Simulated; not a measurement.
# F2YCu, PBE: a self-consistent calculation at fixed positions

Program: an electronic-structure code (development build), plane waves with its own PAW datasets. The cell is a known structure type with other elements put in, at an estimated volume. It was generated, and needn't be a real material.

## Input

Lengths are in Å, energies in eV and positions fractional. Keys for the starting density, mixing and convergence are left out.

```yaml
crystal:
  lattice:
    - [0.0, 3.098991, 0.0]
    - [3.35165, -1.549495, 0.0]
    - [2.000895, 0.0, -6.162874]
  atoms:
    - { symbol: F, position: [0.1457, 0.2914, 0.301] }
    - { symbol: F, position: [0.8543, 0.7086, 0.699] }
    - { symbol: "Y", position: [0.0, 0.0, 0.0] }
    - { symbol: Cu, position: [0.5, 0.0, 0.5] }
kpoints:
  mp_grid: { grid: [6, 6, 3], shift: [0.0, 0.5, 0.0] }
magnetization:
  spin_polarized: false
scf:
  occupations: { method: fermi_dirac }
  lower_state_search: "off"
hamiltonian:
  pseudopotentials: { kind: paw }
  xc: pbe
basis:
  ecutwfc: 420
```

## Result

- Free energy: -12090.3676 eV per cell, -3022.5919 eV per atom (its zero depends on the PAW datasets)
- Energy extrapolated to zero smearing: -12090.3319 eV per cell
- Valence electrons: 44
- k-points at the start of the run: 33
- Spin: not polarised

Electrons near each atom are the smooth valence density's integral over a sphere (radii in Å: F 0.96, Y 1.40, Cu 1.40). The spheres may overlap, only waves up to 11 Å⁻¹ are summed, and the values aren't ionic charges.

| Atom | Electrons |
|---|---|
| F 1 | 6.69 |
| F 2 | 6.69 |
| Y 3 | 8.92 |
| Cu 4 | 18.54 |

Long-wave Fourier components of the smooth valence density, as its integral over the cell times exp(-iG·r), in electrons:

| h k l | d, Å | Re | Im |
|---|---|---|---|
| 0 0 1 | 6.163 | -12.9 | 0.00 |
| 0 1 1 | 3.274 | -18.9 | 0.00 |
| 0 1 0 | 3.188 | 17.7 | 0.00 |
| 0 0 2 | 3.081 | 11.6 | 0.00 |
| 1 -1 0 | 2.787 | -3.14 | 0.00 |
| 1 0 0 | 2.787 | -3.14 | 0.00 |
| 1 0 1 | 2.679 | 8.63 | 0.00 |
| 1 -1 -1 | 2.679 | 8.63 | 0.00 |
| 0 1 2 | 2.665 | 26.3 | 0.00 |
| 0 1 -1 | 2.530 | 0.85 | 0.00 |
| 1 0 -1 | 2.420 | 22.3 | 0.00 |
| 1 -1 1 | 2.420 | 22.3 | 0.00 |
| 1 0 2 | 2.222 | -9.14 | 0.00 |
| 1 -1 -2 | 2.222 | -9.14 | 0.00 |

This state isn't known to be the ground state.
